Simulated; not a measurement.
# Rb2F6Sb, PBEsol: a self-consistent calculation at fixed positions

Program: an electronic-structure code (development build), plane waves with its own PAW datasets. The cell is a known structure type with other elements put in, then strained and with its atoms displaced. It was generated, and needn't be a real material.

## Input

Lengths are in Å, energies in eV and positions fractional. Keys for the starting density, mixing and convergence are left out.

```yaml
crystal:
  lattice:
    - [5.844925, -0.003827, -0.000951]
    - [-2.925776, 5.081813, -0.009858]
    - [-0.000783, -0.00982, 4.852621]
  atoms:
    - { symbol: Rb, position: [0.322527, 0.663369, 0.682407] }
    - { symbol: Rb, position: [0.636799, 0.339036, 0.328425] }
    - { symbol: F, position: [0.16003, 0.854136, 0.187419] }
    - { symbol: F, position: [0.160745, 0.281968, 0.235939] }
    - { symbol: F, position: [0.701231, 0.86638, 0.18898] }
    - { symbol: F, position: [0.860308, 0.145752, 0.786413] }
    - { symbol: F, position: [0.287175, 0.099687, 0.787202] }
    - { symbol: F, position: [0.831046, 0.681514, 0.792899] }
    - { symbol: Sb, position: [0.006767, 0.015065, 0.973529] }
kpoints:
  mp_grid: { grid: [4, 4, 4], shift: [0.0, 0.5, 0.0] }
magnetization:
  spin_polarized: false
scf:
  occupations: { method: fermi_dirac, width: 0.0114 }
  lower_state_search: "off"
hamiltonian:
  pseudopotentials: { kind: paw }
  xc: pbesol
basis:
  ecutwfc: 420
```

## Result

- Free energy: -17646.2055 eV per cell, -1960.6895 eV per atom (its zero depends on the PAW datasets)
- Energy extrapolated to zero smearing: -17646.2046 eV per cell
- Valence electrons: 75
- k-points at the start of the run: 32
- Spin: not polarised

Electrons near each atom are the smooth valence density's integral over a sphere (radii in Å: Rb 1.40, F 0.96, Sb 1.40). The spheres may overlap, only waves up to 11 Å⁻¹ are summed, and the values aren't ionic charges.

| Atom | Electrons |
|---|---|
| Rb 1 | 7.47 |
| Rb 2 | 7.47 |
| F 3 | 6.77 |
| F 4 | 6.79 |
| F 5 | 6.78 |
| F 6 | 6.92 |
| F 7 | 6.90 |
| F 8 | 6.77 |
| Sb 9 | 15.83 |

Long-wave Fourier components of the smooth valence density, as its integral over the cell times exp(-iG·r), in electrons:

| h k l | d, Å | Re | Im |
|---|---|---|---|
| 0 1 0 | 5.080 | 18.3 | -0.41 |
| 1 -1 0 | 5.069 | 16.9 | -1.10 |
| 1 0 0 | 5.064 | 15.4 | -1.87 |
| 0 0 1 | 4.853 | 15.9 | 2.40 |
| 0 1 -1 | 3.516 | 17.9 | 0.34 |
| 1 -1 1 | 3.508 | 13.1 | -0.46 |
| 1 0 -1 | 3.507 | 14.8 | -2.73 |
| 1 -1 -1 | 3.502 | 13.4 | 0.35 |
| 0 1 1 | 3.502 | 13.8 | 3.34 |
| 1 0 1 | 3.499 | 13.4 | 3.64 |
| 1 -2 0 | 2.932 | 6.52 | 3.30 |
| 1 1 0 | 2.929 | 7.81 | -3.68 |
| 2 -1 0 | 2.922 | 6.17 | 3.14 |
| 0 2 0 | 2.540 | -4.74 | -3.01 |

This state isn't known to be the ground state.
